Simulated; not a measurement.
# Se4Br4Sb4, PBEsol with spin-orbit coupling: a self-consistent calculation at fixed positions

Program: an electronic-structure code (development build), plane waves with its own PAW datasets. The cell is a known structure type with other elements put in, then strained and with its atoms displaced. It was generated, and needn't be a real material.

## Input

Lengths are in Å, energies in eV and positions fractional. Keys for the starting density, mixing and convergence are left out.

```yaml
crystal:
  lattice:
    - [8.675994, -0.119414, -0.364336]
    - [-0.141257, 10.068316, 0.402925]
    - [-0.175503, 0.164078, 4.151874]
  atoms:
    - { symbol: Se, position: [0.827102, 0.075365, 0.246873] }
    - { symbol: Se, position: [0.177901, 0.915679, 0.75972] }
    - { symbol: Se, position: [0.331719, 0.415539, 0.259219] }
    - { symbol: Se, position: [0.678944, 0.580171, 0.744299] }
    - { symbol: Br, position: [0.517898, 0.836284, 0.258095] }
    - { symbol: Br, position: [0.49668, 0.162995, 0.767532] }
    - { symbol: Br, position: [0.014804, 0.665387, 0.250329] }
    - { symbol: Br, position: [0.989373, 0.334752, 0.746951] }
    - { symbol: Sb, position: [0.121839, 0.14544, 0.247578] }
    - { symbol: Sb, position: [0.880112, 0.849943, 0.747684] }
    - { symbol: Sb, position: [0.614601, 0.353462, 0.257015] }
    - { symbol: Sb, position: [0.375231, 0.64247, 0.739389] }
kpoints:
  mp_grid: { grid: [2, 2, 4], shift: [0.0, 0.5, 0.5] }
magnetization:
  noncollinear: true
  spin_orbit: true
scf:
  occupations: { method: fermi_dirac }
hamiltonian:
  pseudopotentials: { kind: paw_fr }
  xc: pbesol
basis:
  ecutwfc: 420
```

## Result

- Free energy: -58289.3827 eV per cell, -4857.4486 eV per atom (its zero depends on the PAW datasets)
- Energy extrapolated to zero smearing: -58289.3782 eV per cell
- Valence electrons: 152
- k-points at the start of the run: 8
- Spin: spinor wavefunctions, with every site's spin moment under 0.01 μB

Electrons near each atom are the smooth valence density's integral over a sphere (radii in Å: Se 1.40, Br 1.40, Sb 1.40). The spheres may overlap, only waves up to 11 Å⁻¹ are summed, and the values aren't ionic charges.

| Atom | Electrons |
|---|---|
| Se 1 | 14.84 |
| Se 2 | 14.83 |
| Se 3 | 14.88 |
| Se 4 | 14.81 |
| Br 5 | 5.95 |
| Br 6 | 5.97 |
| Br 7 | 5.98 |
| Br 8 | 5.97 |
| Sb 9 | 12.79 |
| Sb 10 | 12.79 |
| Sb 11 | 12.82 |
| Sb 12 | 12.74 |

Long-wave Fourier components of the smooth valence density, as its integral over the cell times exp(-iG·r), in electrons:

| h k l | d, Å | Re | Im |
|---|---|---|---|
| 0 1 0 | 10.043 | -0.08 | 0.44 |
| 1 0 0 | 8.651 | -0.41 | -0.08 |
| 1 -1 0 | 6.630 | 34.8 | -1.36 |
| 1 1 0 | 6.482 | 33.7 | 1.75 |
| 0 2 0 | 5.021 | 6.66 | 0.88 |
| 1 -2 0 | 4.386 | -9.62 | 2.10 |
| 2 0 0 | 4.325 | -9.69 | 0.47 |
| 1 2 0 | 4.300 | 8.48 | -0.18 |
| 0 0 1 | 4.131 | -1.19 | -0.06 |
| 2 -1 0 | 4.006 | 10.8 | 1.35 |
| 2 1 0 | 3.940 | -12.0 | -2.91 |
| 0 1 1 | 3.930 | -40.7 | -1.48 |
| 1 0 -1 | 3.854 | 1.63 | -1.24 |
| 0 1 -1 | 3.720 | 45.3 | 0.46 |

This state isn't known to be the ground state.
